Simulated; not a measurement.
# Cs4Si2P4B, a composed functional: a self-consistent calculation at fixed positions

Program: an electronic-structure code (development build), plane waves with its own PAW datasets. The cell is a crystal's, with a point defect. It was generated, and needn't be a real material.

## Input

Lengths are in Å, energies in eV and positions fractional. Keys for the starting density, mixing and convergence are left out.

```yaml
crystal:
  lattice:
    - [0.038583, -0.02178, 6.229617]
    - [7.267638, -3.912679, 3.171909]
    - [7.15045, 3.763864, -3.083939]
  atoms:
    - { symbol: Cs, position: [0.32431, 0.021106, 0.692269] }
    - { symbol: Cs, position: [0.631027, 0.011514, 0.298171] }
    - { symbol: Cs, position: [0.135805, 0.695919, 0.993061] }
    - { symbol: Cs, position: [0.857605, 0.307993, 0.012241] }
    - { symbol: Si, position: [0.258687, 0.491298, 0.501257] }
    - { symbol: Si, position: [0.727379, 0.512848, 0.493025] }
    - { symbol: P, position: [0.350834, 0.761208, 0.429776] }
    - { symbol: P, position: [0.647612, 0.288517, 0.565892] }
    - { symbol: P, position: [0.129789, 0.460828, 0.695726] }
    - { symbol: P, position: [0.84952, 0.534402, 0.260523] }
    - { symbol: B, position: [0.138822, 0.624481, 0.707343] }
kpoints:
  mp_grid: { grid: [4, 3, 3], shift: [0.0, 0.0, 0.0] }
magnetization:
  spin_polarized: false
scf:
  occupations: { method: fermi_dirac }
  lower_state_search: "off"
hamiltonian:
  pseudopotentials: { kind: paw }
  xc: { exchange: rpw86, correlation: pbe }
basis:
  ecutwfc: 420
```

## Result

- Free energy: -27429.9592 eV per cell, -2493.6327 eV per atom (its zero depends on the PAW datasets)
- Energy extrapolated to zero smearing: -27429.8969 eV per cell
- Valence electrons: 67
- k-points at the start of the run: 19
- Spin: not polarised

Electrons near each atom are the smooth valence density's integral over a sphere (radii in Å: Cs 1.40, Si 1.40, P 1.39, B 1.15). The spheres may overlap, only waves up to 11 Å⁻¹ are summed, and the values aren't ionic charges.

| Atom | Electrons |
|---|---|
| Cs 1 | 6.67 |
| Cs 2 | 6.68 |
| Cs 3 | 6.70 |
| Cs 4 | 6.68 |
| Si 5 | 3.77 |
| Si 6 | 3.83 |
| P 7 | 4.45 |
| P 8 | 4.81 |
| P 9 | 5.61 |
| P 10 | 4.47 |
| B 11 | 3.21 |

Long-wave Fourier components of the smooth valence density, as its integral over the cell times exp(-iG·r), in electrons:

| h k l | d, Å | Re | Im |
|---|---|---|---|
| 0 1 1 | 7.207 | 2.73 | -1.77 |
| 0 1 0 | 6.818 | -7.94 | 0.84 |
| 0 0 1 | 6.703 | -6.93 | 1.73 |
| 1 1 0 | 5.744 | -0.21 | 0.71 |
| 1 0 -1 | 5.693 | -1.76 | -1.10 |
| 1 1 -1 | 4.847 | 3.50 | -0.57 |
| 1 0 0 | 4.815 | 2.18 | -2.28 |
| 0 2 1 | 4.108 | -10.2 | -1.06 |
| 1 2 0 | 4.065 | -8.65 | -1.08 |
| 0 1 2 | 4.032 | -13.6 | 1.61 |
| 1 -1 -1 | 4.010 | -6.29 | 0.12 |
| 1 1 1 | 3.998 | 2.37 | 0.64 |
| 1 0 -2 | 3.981 | 5.79 | 3.61 |
| 1 2 1 | 3.827 | 1.94 | -1.05 |

This state isn't known to be the ground state.
